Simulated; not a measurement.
# Ce2, r2SCAN +U: a self-consistent calculation at fixed positions

Program: an electronic-structure code (development build), plane waves with its own PAW datasets. The cell is strained, with displaced atoms. It was generated, and needn't be a real material.

## Input

Lengths are in Å, energies in eV and positions fractional. Keys for the starting density, mixing and convergence are left out.

```yaml
crystal:
  lattice:
    - [1.52646841, 2.9701758, 0.00017053]
    - [1.52529862, -2.96957328, -0.00056075]
    - [0.00066162, -0.00063864, -5.18273883]
  atoms:
    - { symbol: Ce, position: [0.07014844, 0.89113163, 0.74268583], spin: 1.0 }
    - { symbol: Ce, position: [0.91311175, 0.15333874, 0.26244895], spin: -1.0 }
kpoints:
  mp_grid: { grid: [7, 7, 4], shift: [0.0, 0.0, 0.5] }
magnetization:
  spin_polarized: true
scf:
  occupations: { method: fermi_dirac }
hamiltonian:
  pseudopotentials: { kind: paw }
  xc: r2scan
  hubbard:
    projectors: all-electron-ortho-atomic
    sites: [{ species: Ce, l: f, u_eff: 2.27 }]
basis:
  ecutwfc: 500
```

## Result

- Free energy: -13177.5374 eV per cell, -6588.7687 eV per atom (its zero depends on the PAW datasets)
- Energy extrapolated to zero smearing: -13177.4983 eV per cell
- Valence electrons: 24
- k-points at the start of the run: 98
- Spin: collinear
- Total spin moment of the cell: about 0.0 μB

Electrons near each atom are the smooth valence density's integral over a sphere (radii in Å: Ce 1.40). The spheres may overlap, only waves up to 11 Å⁻¹ are summed, and the values aren't ionic charges. The spin moments are the program's own, from other spheres that don't overlap.

| Atom | Electrons | Spin moment, μB |
|---|---|---|
| Ce 1 | 9.84 | 0.91 |
| Ce 2 | 9.84 | -0.91 |

Long-wave Fourier components of the smooth valence density, as its integral over the cell times exp(-iG·r), in electrons:

| h k l | d, Å | Re | Im |
|---|---|---|---|
| 0 0 1 | 5.183 | -1.09 | 0.02 |
| 1 -1 0 | 2.970 | 2.26 | 0.44 |
| 1 0 0 | 2.715 | 6.68 | 0.35 |
| 0 1 0 | 2.714 | 5.11 | -0.72 |
| 0 0 2 | 2.591 | -6.68 | 0.22 |
| 1 -1 -1 | 2.577 | -6.39 | -1.35 |
| 1 -1 1 | 2.576 | 6.20 | 1.10 |
| 1 0 1 | 2.405 | 2.31 | 0.08 |
| 1 0 -1 | 2.405 | -2.96 | -0.20 |
| 0 1 1 | 2.405 | -4.28 | 0.67 |
| 0 1 -1 | 2.404 | 3.80 | -0.47 |
| 1 -1 -2 | 1.953 | -0.29 | -0.07 |
| 1 -1 2 | 1.952 | -0.87 | -0.14 |
| 1 0 2 | 1.875 | -1.89 | -0.04 |

This state isn't known to be the ground state. An open f shell has many self-consistent states, and a run often ends in a higher one.
